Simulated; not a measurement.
# Rh3BTm, PBE +U: a self-consistent calculation at fixed positions

Program: an electronic-structure code (development build), plane waves with its own PAW datasets. The cell matches entry 1511316 of the Crystallography Open Database, at 1.048 times its volume per atom.

## Input

Lengths are in Å, energies in eV and positions fractional. Keys for the starting density, mixing and convergence are left out.

```yaml
crystal:
  lattice:
    - [4.19366354, 0.0, 0.0]
    - [0.0, 4.19366354, 0.0]
    - [0.0, 0.0, 4.19366354]
  atoms:
    - { symbol: Rh, position: [0.0, 0.5, 0.5], spin: 1.0 }
    - { symbol: Rh, position: [0.5, 0.0, 0.5], spin: -1.0 }
    - { symbol: Rh, position: [0.5, 0.5, 0.0], spin: 1.0 }
    - { symbol: B, position: [0.5, 0.5, 0.5] }
    - { symbol: Tm, position: [0.0, 0.0, 0.0], spin: -2.0 }
kpoints:
  mp_grid: { grid: [4, 4, 4], shift: [0.5, 0.5, 0.5] }
magnetization:
  spin_polarized: true
scf:
  occupations: { method: fermi_dirac }
hamiltonian:
  pseudopotentials: { kind: paw }
  xc: pbe
  hubbard:
    projectors: all-electron-ortho-atomic
    sites:
      - { species: Rh, l: d, u_eff: 4.0 }
      - { species: Tm, l: f, u_eff: 5.15 }
basis:
  ecutwfc: 420
```

## Result

- Free energy: -32270.8289 eV per cell, -6454.1658 eV per atom (its zero depends on the PAW datasets)
- Energy extrapolated to zero smearing: -32270.7959 eV per cell
- Valence electrons: 77
- k-points at the start of the run: 32 (the crystal's symmetry wasn't imposed)
- Spin: collinear
- Total spin moment of the cell: about -1.2 μB

Electrons near each atom are the smooth valence density's integral over a sphere (radii in Å: Rh 1.40, B 1.15, Tm 1.40). The spheres may overlap, only waves up to 11 Å⁻¹ are summed, and the values aren't ionic charges. The spin moments are the program's own, from other spheres that don't overlap.

| Atom | Electrons | Spin moment, μB |
|---|---|---|
| Rh 1 | 16.53 | 0.29 |
| Rh 2 | 16.53 | 0.29 |
| Rh 3 | 16.53 | 0.29 |
| B 4 | 3.39 | -0.06 |
| Tm 5 | 20.73 | -1.99 |

Long-wave Fourier components of the smooth valence density, as its integral over the cell times exp(-iG·r), in electrons:

| h k l | d, Å | Re | Im |
|---|---|---|---|
| 0 0 1 | 4.194 | 3.01 | 0.00 |
| 0 1 0 | 4.194 | 3.01 | 0.00 |
| 1 0 0 | 4.194 | 3.01 | 0.00 |
| 0 1 1 | 2.965 | 6.03 | 0.00 |
| 0 1 -1 | 2.965 | 6.03 | 0.00 |
| 1 0 1 | 2.965 | 6.02 | 0.00 |
| 1 0 -1 | 2.965 | 6.03 | 0.00 |
| 1 1 0 | 2.965 | 6.03 | 0.00 |
| 1 -1 0 | 2.965 | 6.03 | 0.00 |
| 1 1 1 | 2.421 | 38.6 | 0.00 |
| 1 1 -1 | 2.421 | 38.6 | 0.00 |
| 1 -1 1 | 2.421 | 38.6 | 0.00 |
| 1 -1 -1 | 2.421 | 38.6 | 0.00 |
| 0 0 2 | 2.097 | 34.1 | 0.00 |

This state isn't known to be the ground state. An open f shell has many self-consistent states, and a run often ends in a higher one.
